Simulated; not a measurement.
# Rh3SnLa, PBE: a self-consistent calculation at fixed positions

Program: an electronic-structure code (development build), plane waves with its own PAW datasets. The cell is a known structure type with other elements put in, at an estimated volume. It was generated, and needn't be a real material.

## Input

Lengths are in Å, energies in eV and positions fractional. Keys for the starting density, mixing and convergence are left out.

```yaml
crystal:
  lattice:
    - [4.616894, 0.0, 0.0]
    - [0.0, 4.616894, 0.0]
    - [0.0, 0.0, 4.616894]
  atoms:
    - { symbol: Rh, position: [0.0, 0.5, 0.5] }
    - { symbol: Rh, position: [0.5, 0.0, 0.5] }
    - { symbol: Rh, position: [0.5, 0.5, 0.0] }
    - { symbol: Sn, position: [0.5, 0.5, 0.5] }
    - { symbol: La, position: [0.0, 0.0, 0.0] }
kpoints:
  mp_grid: { grid: [4, 4, 4], shift: [0.5, 0.5, 0.5] }
magnetization:
  spin_polarized: false
scf:
  occupations: { method: fermi_dirac }
  lower_state_search: "off"
hamiltonian:
  pseudopotentials: { kind: paw }
  xc: pbe
basis:
  ecutwfc: 420
```

## Result

- Free energy: -31481.5892 eV per cell, -6296.3178 eV per atom (its zero depends on the PAW datasets)
- Energy extrapolated to zero smearing: -31481.5702 eV per cell
- Valence electrons: 76
- k-points at the start of the run: 4
- Spin: not polarised

Electrons near each atom are the smooth valence density's integral over a sphere (radii in Å: Rh 1.40, Sn 1.40, La 1.40). The spheres may overlap, only waves up to 11 Å⁻¹ are summed, and the values aren't ionic charges.

| Atom | Electrons |
|---|---|
| Rh 1 | 16.51 |
| Rh 2 | 16.51 |
| Rh 3 | 16.51 |
| Sn 4 | 13.61 |
| La 5 | 8.13 |

Long-wave Fourier components of the smooth valence density, as its integral over the cell times exp(-iG·r), in electrons:

| h k l | d, Å | Re | Im |
|---|---|---|---|
| 0 0 1 | 4.617 | -17.8 | 0.00 |
| 0 1 0 | 4.617 | -17.8 | 0.00 |
| 1 0 0 | 4.617 | -17.8 | 0.00 |
| 0 1 1 | 3.265 | 1.74 | 0.00 |
| 0 1 -1 | 3.265 | 1.74 | 0.00 |
| 1 0 1 | 3.265 | 1.74 | 0.00 |
| 1 0 -1 | 3.265 | 1.74 | 0.00 |
| 1 1 0 | 3.265 | 1.74 | 0.00 |
| 1 -1 0 | 3.265 | 1.74 | 0.00 |
| 1 1 1 | 2.666 | 24.7 | 0.00 |
| 1 1 -1 | 2.666 | 24.7 | 0.00 |
| 1 -1 1 | 2.666 | 24.7 | 0.00 |
| 1 -1 -1 | 2.666 | 24.7 | 0.00 |
| 0 0 2 | 2.308 | 33.1 | 0.00 |

This state isn't known to be the ground state.
